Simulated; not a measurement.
# HgC4F6, r2SCAN: a self-consistent calculation at fixed positions

Program: an electronic-structure code (development build), plane waves with its own PAW datasets. The cell is a slab in vacuum. It was generated, and needn't be a real material.

## Input

Lengths are in Å, energies in eV and positions fractional. Keys for the starting density, mixing and convergence are left out.

```yaml
crystal:
  lattice:
    - [7.145474, 0.0, 0.0]
    - [0.655724, 6.521837, 0.0]
    - [0.0, 0.0, 19.83375615]
  atoms:
    - { symbol: Hg, position: [0.356818, 0.598234, 0.57143771] }
    - { symbol: C, position: [0.832492, 0.301359, 0.42856229] }
    - { symbol: C, position: [0.506791, 0.324179, 0.55616534] }
    - { symbol: F, position: [0.053858, 0.918279, 0.55143654] }
    - { symbol: F, position: [0.275739, 0.699838, 0.42977535] }
    - { symbol: C, position: [0.866397, 0.439944, 0.47284794] }
    - { symbol: C, position: [0.467362, 0.17883, 0.50934622] }
    - { symbol: F, position: [0.76649, 0.631291, 0.48242677] }
    - { symbol: F, position: [0.563375, 0.0066, 0.49725876] }
    - { symbol: F, position: [0.007844, 0.427944, 0.51412395] }
    - { symbol: F, position: [0.32737, 0.196547, 0.46651391] }
kpoints:
  mp_grid: { grid: [3, 3, 1], shift: [0.5, 0.5, 0.0] }
magnetization:
  spin_polarized: false
scf:
  occupations: { method: methfessel_paxton, width: 0.0143 }
  lower_state_search: "off"
hamiltonian:
  pseudopotentials: { kind: paw }
  xc: r2scan
efield:
  axis: 3
  dipole_correction: true
basis:
  ecutwfc: 500
```

## Result

- Free energy: -19672.6483 eV per cell, -1788.4226 eV per atom (its zero depends on the PAW datasets)
- Energy extrapolated to zero smearing: -19672.6489 eV per cell
- Valence electrons: 78
- k-points at the start of the run: 5
- Spin: not polarised

Electrons near each atom are the smooth valence density's integral over a sphere (radii in Å: Hg 1.40, C 1.06, F 0.96). The spheres may overlap, only waves up to 11 Å⁻¹ are summed, and the values aren't ionic charges.

| Atom | Electrons |
|---|---|
| Hg 1 | 18.41 |
| C 2 | 3.75 |
| C 3 | 3.90 |
| F 4 | 6.51 |
| F 5 | 6.46 |
| C 6 | 5.35 |
| C 7 | 5.56 |
| F 8 | 6.77 |
| F 9 | 6.90 |
| F 10 | 6.88 |
| F 11 | 6.87 |

Long-wave Fourier components of the smooth valence density, as its integral over the cell times exp(-iG·r), in electrons:

| h k l | d, Å | Re | Im |
|---|---|---|---|
| 0 0 1 | 19.834 | -73.3 | 5.12 |
| 0 0 2 | 9.917 | 60.5 | -8.85 |
| 1 0 0 | 7.110 | -10.5 | -14.9 |
| 1 0 1 | 6.693 | 14.6 | 9.43 |
| 1 0 -1 | 6.693 | 4.30 | 16.5 |
| 0 0 3 | 6.611 | -42.7 | 10.3 |
| 0 1 0 | 6.522 | -16.4 | 4.73 |
| 0 1 1 | 6.196 | 11.2 | -7.11 |
| 0 1 -1 | 6.196 | 18.2 | -0.18 |
| 1 0 2 | 5.778 | -15.6 | -1.73 |
| 1 0 -2 | 5.778 | 2.33 | -13.3 |
| 0 1 2 | 5.449 | -3.93 | 6.57 |
| 0 1 -2 | 5.449 | -16.1 | -5.19 |
| 1 1 0 | 5.065 | 6.81 | 4.30 |

This state isn't known to be the ground state.
